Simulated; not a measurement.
# Ir3Ti, PBE: a self-consistent calculation at fixed positions

Program: an electronic-structure code (development build), plane waves with its own PAW datasets. The cell is strained, with displaced atoms. It was generated, and needn't be a real material.

## Input

Lengths are in Å, energies in eV and positions fractional. Keys for the starting density, mixing and convergence are left out.

```yaml
crystal:
  lattice:
    - [3.809438, 0.043038, -0.110351]
    - [0.043038, 3.863603, -0.160281]
    - [-0.110351, -0.160281, 3.77584]
  atoms:
    - { symbol: Ir, position: [0.975822, 0.506755, 0.528011] }
    - { symbol: Ir, position: [0.486412, 0.963995, 0.529338] }
    - { symbol: Ir, position: [0.495842, 0.508218, 0.958584] }
    - { symbol: Ti, position: [0.015098, 0.973785, 0.012763] }
kpoints:
  mp_grid: { grid: [5, 5, 5], shift: [0.0, 0.0, 0.5] }
magnetization:
  spin_polarized: false
scf:
  occupations: { method: fermi_dirac }
  lower_state_search: "off"
hamiltonian:
  pseudopotentials: { kind: paw }
  xc: pbe
basis:
  ecutwfc: 420
```

## Result

- Free energy: -38307.1675 eV per cell, -9576.7919 eV per atom (its zero depends on the PAW datasets)
- Energy extrapolated to zero smearing: -38307.1286 eV per cell
- Valence electrons: 63
- k-points at the start of the run: 63
- Spin: not polarised

Electrons near each atom are the smooth valence density's integral over a sphere (radii in Å: Ir 1.40, Ti 1.40). The spheres may overlap, only waves up to 11 Å⁻¹ are summed, and the values aren't ionic charges.

| Atom | Electrons |
|---|---|
| Ir 1 | 16.44 |
| Ir 2 | 16.43 |
| Ir 3 | 16.48 |
| Ti 4 | 11.51 |

Long-wave Fourier components of the smooth valence density, as the integral over the cell of the density times exp(-iG·r), in electrons:

| h k l | d, Å | Re | Im |
|---|---|---|---|
| 0 1 0 | 3.853 | -3.83 | 5.33 |
| 1 0 0 | 3.804 | -3.52 | -0.35 |
| 0 0 1 | 3.761 | -3.41 | 6.70 |
| 0 1 -1 | 2.810 | -1.43 | 2.08 |
| 1 0 -1 | 2.754 | -1.89 | 1.47 |
| 1 1 0 | 2.733 | -1.80 | -3.50 |
| 1 -1 0 | 2.682 | -2.19 | -1.52 |
| 1 0 1 | 2.602 | -1.85 | -4.15 |
| 0 1 1 | 2.587 | -2.07 | -3.36 |
| 1 1 -1 | 2.324 | 26.0 | 4.30 |
| 1 -1 1 | 2.202 | 24.3 | -1.59 |
| 1 -1 -1 | 2.166 | 24.1 | 0.52 |
| 1 1 1 | 2.113 | 23.5 | 1.77 |
| 0 2 0 | 1.926 | 19.5 | 2.79 |

This state isn't known to be the ground state.
